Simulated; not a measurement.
# Bi2Zn2Cl2S4, PBE: a self-consistent calculation at fixed positions

Program: an electronic-structure code (development build), plane waves with its own PAW datasets. The cell is a known structure type with other elements put in, then strained and with its atoms displaced. It was generated, and needn't be a real material.

## Input

Lengths are in Å, energies in eV and positions fractional. Keys for the starting density, mixing and convergence are left out.

```yaml
crystal:
  lattice:
    - [-0.069323, 3.866885, 0.006332]
    - [6.51092, -2.045556, 0.006948]
    - [0.163695, -0.018216, -8.920531]
  atoms:
    - { symbol: Bi, position: [0.256413, 0.590177, 0.30877] }
    - { symbol: Bi, position: [0.723747, 0.437614, 0.700871] }
    - { symbol: Zn, position: [0.007532, 0.007733, 0.485194] }
    - { symbol: Zn, position: [0.997916, 0.009992, 0.004408] }
    - { symbol: Cl, position: [0.613985, 0.23742, 0.060723] }
    - { symbol: Cl, position: [0.327798, 0.733599, 0.93453] }
    - { symbol: S, position: [0.913704, 0.822931, 0.251785] }
    - { symbol: S, position: [0.088825, 0.174834, 0.736978] }
    - { symbol: S, position: [0.354749, 0.705291, 0.56126] }
    - { symbol: S, position: [0.6502, 0.270415, 0.460816] }
kpoints:
  mp_grid: { grid: [5, 3, 2], shift: [0.0, 0.5, 0.5] }
magnetization:
  spin_polarized: false
scf:
  occupations: { method: fermi_dirac }
  lower_state_search: "off"
hamiltonian:
  pseudopotentials: { kind: paw }
  xc: pbe
basis:
  ecutwfc: 420
```

## Result

- Free energy: -37203.2261 eV per cell, -3720.3226 eV per atom (its zero depends on the PAW datasets)
- Energy extrapolated to zero smearing: -37203.2260 eV per cell
- Valence electrons: 92
- k-points at the start of the run: 15
- Spin: not polarised

Electrons near each atom are the smooth valence density's integral over a sphere (radii in Å: Bi 1.40, Zn 1.40, Cl 1.28, S 1.32). The spheres may overlap, only waves up to 11 Å⁻¹ are summed, and the values aren't ionic charges.

| Atom | Electrons |
|---|---|
| Bi 1 | 12.92 |
| Bi 2 | 12.82 |
| Zn 3 | 11.06 |
| Zn 4 | 10.97 |
| Cl 5 | 6.21 |
| Cl 6 | 6.17 |
| S 7 | 5.49 |
| S 8 | 5.39 |
| S 9 | 5.41 |
| S 10 | 5.41 |

Long-wave Fourier components of the smooth valence density, as its integral over the cell times exp(-iG·r), in electrons:

| h k l | d, Å | Re | Im |
|---|---|---|---|
| 0 0 1 | 8.921 | -7.94 | -0.16 |
| 0 1 0 | 6.472 | 1.63 | 0.57 |
| 0 1 1 | 5.281 | 19.4 | -3.44 |
| 0 1 -1 | 5.198 | -2.79 | 2.50 |
| 0 0 2 | 4.460 | 8.63 | 1.04 |
| 1 -1 0 | 3.740 | 5.91 | -0.63 |
| 0 1 2 | 3.702 | 18.6 | -2.13 |
| 1 0 0 | 3.668 | 12.8 | -1.48 |
| 0 1 -2 | 3.644 | 35.1 | -3.19 |
| 1 -1 -1 | 3.459 | -8.57 | -1.26 |
| 1 -1 1 | 3.439 | 8.60 | 0.34 |
| 1 0 1 | 3.394 | -9.96 | -1.84 |
| 1 0 -1 | 3.391 | 8.50 | 2.22 |
| 0 2 0 | 3.236 | 10.3 | -5.95 |

This state isn't known to be the ground state.
